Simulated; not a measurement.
# PbVCa3, PBE: a self-consistent calculation at fixed positions

Program: an electronic-structure code (development build), plane waves with its own PAW datasets. The cell is disordered. It was generated, and needn't be a real material.

## Input

Lengths are in Å, energies in eV and positions fractional. Keys for the starting density, mixing and convergence are left out.

```yaml
crystal:
  lattice:
    - [5.993329, 0.107549, -0.523908]
    - [0.326328, 4.639161, -0.448502]
    - [1.266548, 0.523933, 4.608425]
  atoms:
    - { symbol: Pb, position: [0.50562, 0.115494, 0.940503] }
    - { symbol: V, position: [0.737228, 0.57141, 0.856052] }
    - { symbol: Ca, position: [0.797934, 0.915782, 0.336338] }
    - { symbol: Ca, position: [0.170045, 0.811445, 0.793842] }
    - { symbol: Ca, position: [0.135417, 0.358575, 0.366264] }
kpoints:
  mp_grid: { grid: [3, 4, 4], shift: [0.5, 0.0, 0.0] }
magnetization:
  spin_polarized: false
scf:
  occupations: { method: fermi_dirac }
  lower_state_search: "off"
hamiltonian:
  pseudopotentials: { kind: paw }
  xc: pbe
basis:
  ecutwfc: 420
```

## Result

- Free energy: -20265.3515 eV per cell, -4053.0703 eV per atom (its zero depends on the PAW datasets)
- Energy extrapolated to zero smearing: -20265.2065 eV per cell
- Valence electrons: 57
- k-points at the start of the run: 26
- Spin: not polarised

Electrons near each atom are the smooth valence density's integral over a sphere (radii in Å: Pb 1.40, V 1.40, Ca 1.40). The spheres may overlap, only waves up to 11 Å⁻¹ are summed, and the values aren't ionic charges.

| Atom | Electrons |
|---|---|
| Pb 1 | 12.35 |
| V 2 | 11.97 |
| Ca 3 | 8.65 |
| Ca 4 | 8.64 |
| Ca 5 | 8.58 |

Long-wave Fourier components of the smooth valence density, as its integral over the cell times exp(-iG·r), in electrons:

| h k l | d, Å | Re | Im |
|---|---|---|---|
| 1 0 0 | 5.893 | -0.66 | 6.30 |
| 0 0 1 | 4.728 | 9.67 | 7.46 |
| 0 1 0 | 4.650 | 2.86 | 2.57 |
| 1 0 1 | 4.058 | -13.0 | -1.28 |
| 1 1 0 | 3.824 | -11.9 | 4.46 |
| 1 -1 0 | 3.499 | -0.42 | -8.08 |
| 1 0 -1 | 3.403 | -10.8 | 9.63 |
| 0 1 1 | 3.345 | -6.02 | -3.20 |
| 0 1 -1 | 3.286 | 8.56 | 3.73 |
| 1 1 1 | 3.183 | 7.24 | 3.96 |
| 2 0 0 | 2.947 | -8.85 | -8.73 |
| 1 -1 1 | 2.946 | 12.2 | -21.7 |
| 1 1 -1 | 2.800 | -8.62 | -8.34 |
| 2 0 1 | 2.729 | 7.34 | -2.39 |

This state isn't known to be the ground state.
